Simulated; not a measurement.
# GaNi2Hf, a composed functional: a self-consistent calculation at fixed positions

Program: an electronic-structure code (development build), plane waves with its own PAW datasets. The cell is strained, with displaced atoms. It was generated, and needn't be a real material.

## Input

Lengths are in Å, energies in eV and positions fractional. Keys for the starting density, mixing and convergence are left out.

```yaml
crystal:
  lattice:
    - [0.003006, 2.979161, 2.984197]
    - [2.982151, 0.002083, 2.98512]
    - [2.982698, 2.980631, 0.001536]
  atoms:
    - { symbol: Ga, position: [0.965292, 0.006013, 0.97143] }
    - { symbol: Ni, position: [0.223793, 0.2618, 0.279385] }
    - { symbol: Ni, position: [0.735812, 0.727304, 0.781658] }
    - { symbol: Hf, position: [0.519301, 0.454969, 0.522969] }
kpoints:
  mp_grid: { grid: [3, 3, 3], shift: [0, 0, 0] }
magnetization:
  spin_polarized: false
scf:
  occupations: { method: fermi_dirac }
hamiltonian:
  pseudopotentials: { kind: paw }
  xc: { exchange: pbesol, correlation: pbesol, exx: { coeff: 0.444 } }
basis:
  ecutwfc: 420
```

## Result

The hybrid ran on the mesh above. Its free energy and density were then corrected to a 5×5×5 mesh, by adding the change that a PBEsol run showed between the two meshes.

- Free energy: -31060.5316 eV per cell, -7765.1329 eV per atom (its zero depends on the PAW datasets)
- Valence electrons: 75
- k-points at the start of the run: 14
- Spin: not polarised

Electrons near each atom are the smooth valence density's integral over a sphere (radii in Å: Ga 1.40, Ni 1.38, Hf 1.40). The spheres may overlap, only waves up to 11 Å⁻¹ are summed, and the values aren't ionic charges.

| Atom | Electrons |
|---|---|
| Ga 1 | 12.52 |
| Ni 2 | 18.22 |
| Ni 3 | 18.20 |
| Hf 4 | 24.21 |

Long-wave Fourier components of the smooth valence density, as the integral over the cell of the density times exp(-iG·r), in electrons:

| h k l | d, Å | Re | Im |
|---|---|---|---|
| 1 1 1 | 3.445 | -7.81 | 3.08 |
| 0 0 1 | 3.443 | -8.82 | 4.44 |
| 0 1 0 | 3.442 | -11.5 | -5.75 |
| 1 0 0 | 3.440 | -8.04 | 4.57 |
| 1 1 0 | 2.984 | -1.04 | 0.02 |
| 0 1 1 | 2.981 | -0.86 | 8.01 |
| 1 0 1 | 2.979 | -2.36 | 0.80 |
| 1 2 1 | 2.110 | 40.8 | 6.14 |
| 2 1 1 | 2.108 | 40.7 | 4.73 |
| 1 1 2 | 2.108 | 40.4 | -2.78 |
| 1 0 -1 | 2.108 | 40.9 | 7.48 |
| 0 1 -1 | 2.108 | 40.0 | 8.68 |
| 1 -1 0 | 2.106 | 40.4 | -1.20 |
| 2 2 1 | 1.800 | -7.46 | 1.08 |

This state isn't known to be the ground state. Spin polarisation was switched off, and a magnetic state may lie much lower.
